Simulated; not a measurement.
# Cl4Li2Ag2S2, a composed functional: a self-consistent calculation at fixed positions

Program: an electronic-structure code (development build), plane waves with its own PAW datasets. The cell is a known structure type with other elements put in, then strained and with its atoms displaced. It was generated, and needn't be a real material.

## Input

Lengths are in Å, energies in eV and positions fractional. Keys for the starting density, mixing and convergence are left out.

```yaml
crystal:
  lattice:
    - [3.795413, -0.011469, 0.009695]
    - [1.917509, -6.575843, 0.006531]
    - [-0.021543, 0.002166, -8.454257]
  atoms:
    - { symbol: Cl, position: [0.336232, 0.30151, 0.442753] }
    - { symbol: Cl, position: [0.621704, 0.713138, 0.942172] }
    - { symbol: Cl, position: [0.653546, 0.708379, 0.555755] }
    - { symbol: Cl, position: [0.347583, 0.304042, 0.038899] }
    - { symbol: Li, position: [0.259302, 0.41607, 0.757283] }
    - { symbol: Li, position: [0.736195, 0.565159, 0.242931] }
    - { symbol: Ag, position: [0.035692, 0.010648, 0.494386] }
    - { symbol: Ag, position: [0.936839, 0.997041, 0.992402] }
    - { symbol: S, position: [0.904501, 0.133983, 0.744768] }
    - { symbol: S, position: [0.056881, 0.856803, 0.221215] }
kpoints:
  mp_grid: { grid: [5, 3, 2], shift: [0.5, 0.5, 0.5] }
magnetization:
  spin_polarized: false
scf:
  occupations: { method: fermi_dirac, width: 0.06 }
  lower_state_search: "off"
hamiltonian:
  pseudopotentials: { kind: paw }
  xc:
    exchange: { pbe: { weight: 1.0, kappa: 0.47, mu: 0.1558 } }
    correlation: lyp
basis:
  ecutwfc: 420
```

## Result

- Free energy: -21505.6269 eV per cell, -2150.5627 eV per atom (its zero depends on the PAW datasets)
- Energy extrapolated to zero smearing: -21505.5974 eV per cell
- Valence electrons: 84
- k-points at the start of the run: 15
- Spin: not polarised

Electrons near each atom are the smooth valence density's integral over a sphere (radii in Å: Cl 1.28, Li 1.40, Ag 1.40, S 1.32). The spheres may overlap, only waves up to 11 Å⁻¹ are summed, and the values aren't ionic charges.

| Atom | Electrons |
|---|---|
| Cl 1 | 6.12 |
| Cl 2 | 6.12 |
| Cl 3 | 6.09 |
| Cl 4 | 6.13 |
| Li 5 | 2.48 |
| Li 6 | 2.39 |
| Ag 7 | 18.00 |
| Ag 8 | 18.25 |
| S 9 | 5.33 |
| S 10 | 5.32 |

Long-wave Fourier components of the smooth valence density, as its integral over the cell times exp(-iG·r), in electrons:

| h k l | d, Å | Re | Im |
|---|---|---|---|
| 0 0 1 | 8.454 | 1.18 | 0.99 |
| 0 1 0 | 6.570 | 29.4 | -0.62 |
| 0 1 -1 | 5.189 | -1.79 | 1.27 |
| 0 1 1 | 5.186 | 2.29 | 2.65 |
| 0 0 2 | 4.227 | 33.8 | 1.86 |
| 1 1 0 | 3.652 | 20.6 | 2.27 |
| 1 0 0 | 3.640 | 21.9 | 2.31 |
| 0 1 -2 | 3.556 | 21.4 | -2.01 |
| 0 1 2 | 3.554 | 24.7 | 0.50 |
| 1 1 -1 | 3.359 | -2.18 | 9.41 |
| 1 0 -1 | 3.349 | 2.32 | 8.08 |
| 1 1 1 | 3.346 | 3.01 | 9.68 |
| 1 0 1 | 3.338 | -4.64 | 6.78 |
| 0 2 0 | 3.285 | 14.4 | 0.05 |

This state isn't known to be the ground state.
